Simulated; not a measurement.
# Si2YNi3, PBE: a self-consistent calculation at fixed positions

Program: an electronic-structure code (development build), plane waves with its own PAW datasets. The cell is a known structure type with other elements put in, then strained and with its atoms displaced. It was generated, and needn't be a real material.

## Input

Lengths are in Å, energies in eV and positions fractional. Keys for the starting density, mixing and convergence are left out.

```yaml
crystal:
  lattice:
    - [2.815497, 4.678815, 0.007511]
    - [2.845194, -4.69598, 0.010941]
    - [0.010889, 0.001066, -3.054477]
  atoms:
    - { symbol: Si, position: [0.332343, 0.683762, 0.000971] }
    - { symbol: Si, position: [0.703984, 0.347959, 0.004902] }
    - { symbol: "Y", position: [0.002153, 0.996888, 0.99448] }
    - { symbol: Ni, position: [0.478295, 0.000814, 0.506201], spin: 2, spin_axis: [0.2337, 0.38338, -0.89353] }
    - { symbol: Ni, position: [0.003493, 0.494901, 0.4958], spin: 2, spin_axis: [0.22747, 0.38299, 0.89531] }
    - { symbol: Ni, position: [0.487427, 0.492564, 0.495081], spin: 2, spin_axis: [0.2337, 0.38338, -0.89353] }
kpoints:
  mp_grid: { grid: [4, 4, 6], shift: [0.0, 0.5, 0.0] }
magnetization:
  noncollinear: true
  spin_orbit: false
scf:
  occupations: { method: fermi_dirac, width: 0.0989 }
hamiltonian:
  pseudopotentials: { kind: paw }
  xc: pbe
basis:
  ecutwfc: 420
```

## Result

- Free energy: -22642.2924 eV per cell, -3773.7154 eV per atom (its zero depends on the PAW datasets)
- Energy extrapolated to zero smearing: -22642.2283 eV per cell
- Valence electrons: 73
- k-points at the start of the run: 48
- Spin: spinor wavefunctions
- Total spin moment of the cell: about (0.0, 0.1, -0.1) μB

Electrons near each atom are the smooth valence density's integral over a sphere (radii in Å: Si 1.40, Y 1.40, Ni 1.38). The spheres may overlap, only waves up to 11 Å⁻¹ are summed, and the values aren't ionic charges. The spin moments are the program's own, under a smooth weight round each atom that overlaps its neighbours', so an atom can show some of a neighbour's spin and they needn't add up to the total.

| Atom | Electrons | Spin moment (x, y, z), μB |
|---|---|---|
| Si 1 | 4.30 | 0.00, 0.00, 0.00 |
| Si 2 | 4.24 | 0.00, 0.00, 0.00 |
| Y 3 | 9.00 | 0.01, 0.02, -0.02 |
| Ni 4 | 18.23 | 0.00, 0.00, 0.00 |
| Ni 5 | 18.44 | 0.00, 0.00, 0.00 |
| Ni 6 | 18.15 | 0.00, 0.00, 0.00 |

Long-wave Fourier components of the smooth valence density, as its integral over the cell times exp(-iG·r), in electrons:

| h k l | d, Å | Re | Im |
|---|---|---|---|
| 0 1 0 | 4.859 | -10.5 | -0.95 |
| 1 0 0 | 4.832 | -9.84 | -3.71 |
| 1 -1 0 | 4.687 | -10.9 | -1.09 |
| 0 0 1 | 3.054 | -33.7 | -0.12 |
| 1 1 0 | 2.830 | -6.67 | -0.64 |
| 1 -2 0 | 2.743 | -6.72 | -2.93 |
| 2 -1 0 | 2.729 | -7.29 | 2.64 |
| 0 1 -1 | 2.586 | 16.3 | -0.19 |
| 0 1 1 | 2.586 | 16.2 | 2.60 |
| 1 0 1 | 2.583 | 16.3 | 2.69 |
| 1 0 -1 | 2.581 | 16.2 | 3.25 |
| 1 -1 1 | 2.560 | 16.0 | 0.17 |
| 1 -1 -1 | 2.558 | 15.8 | 0.93 |
| 0 2 0 | 2.430 | 39.6 | 2.06 |

This state isn't known to be the ground state.
